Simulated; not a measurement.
# O3Si2K2, LDA: a self-consistent calculation at fixed positions

Program: an electronic-structure code (development build), plane waves with its own PAW datasets. The cell is a known structure type with other elements put in, at an estimated volume, with no exact symmetry. It was generated, and needn't be a real material.

## Input

Lengths are in Å, energies in eV and positions fractional. Keys for the starting density, mixing and convergence are left out.

```yaml
crystal:
  lattice:
    - [2.86173902, 1.71258944, 4.67709762]
    - [-2.93235368, 1.71402666, 4.72094283]
    - [-0.03406308, -3.310916, 4.65705094]
  atoms:
    - { symbol: O, position: [0.999742, 0.994442, 0.509778] }
    - { symbol: O, position: [0.497718, 0.992933, 0.004119] }
    - { symbol: O, position: [0.98847, 0.499802, 0.999189] }
    - { symbol: Si, position: [0.236645, 0.246404, 0.237573] }
    - { symbol: Si, position: [0.750753, 0.764603, 0.750321] }
    - { symbol: K, position: [0.017064, 0.001201, 0.996505] }
    - { symbol: K, position: [0.488082, 0.495427, 0.513502] }
kpoints:
  mp_grid: { grid: [4, 4, 4], shift: [0.0, 0.0, 0.5] }
magnetization:
  spin_polarized: false
scf:
  occupations: { method: fermi_dirac }
  lower_state_search: "off"
hamiltonian:
  pseudopotentials: { kind: paw }
  xc: lda
basis:
  ecutwfc: 420
```

## Result

- Free energy: -5878.1245 eV per cell, -839.7321 eV per atom (its zero depends on the PAW datasets)
- Energy extrapolated to zero smearing: -5878.1245 eV per cell
- Valence electrons: 44
- k-points at the start of the run: 32
- Spin: not polarised

Electrons near each atom are the smooth valence density's integral over a sphere (radii in Å: O 0.95, Si 1.40, K 1.40). The spheres may overlap, only waves up to 11 Å⁻¹ are summed, and the values aren't ionic charges.

| Atom | Electrons |
|---|---|
| O 1 | 5.58 |
| O 2 | 5.59 |
| O 3 | 5.60 |
| Si 4 | 3.26 |
| Si 5 | 3.34 |
| K 6 | 7.86 |
| K 7 | 7.85 |

Long-wave Fourier components of the smooth valence density, as its integral over the cell times exp(-iG·r), in electrons:

| h k l | d, Å | Re | Im |
|---|---|---|---|
| 0 1 0 | 4.759 | 5.69 | 0.19 |
| 1 0 0 | 4.719 | 5.57 | -0.90 |
| 0 0 1 | 4.706 | 5.60 | 0.95 |
| 1 1 1 | 4.684 | -16.9 | -1.24 |
| 1 1 0 | 4.119 | 3.75 | -0.59 |
| 0 1 1 | 4.093 | 3.80 | -0.07 |
| 1 0 1 | 4.044 | 3.80 | -0.10 |
| 1 2 1 | 2.907 | 6.93 | -0.27 |
| 0 1 -1 | 2.900 | 7.12 | 0.15 |
| 1 0 -1 | 2.899 | 7.05 | -0.02 |
| 1 -1 0 | 2.897 | 7.12 | -0.44 |
| 2 1 1 | 2.872 | 6.74 | -0.72 |
| 1 1 2 | 2.857 | 6.73 | -1.30 |
| 1 2 0 | 2.490 | 4.04 | -0.88 |

This state isn't known to be the ground state.
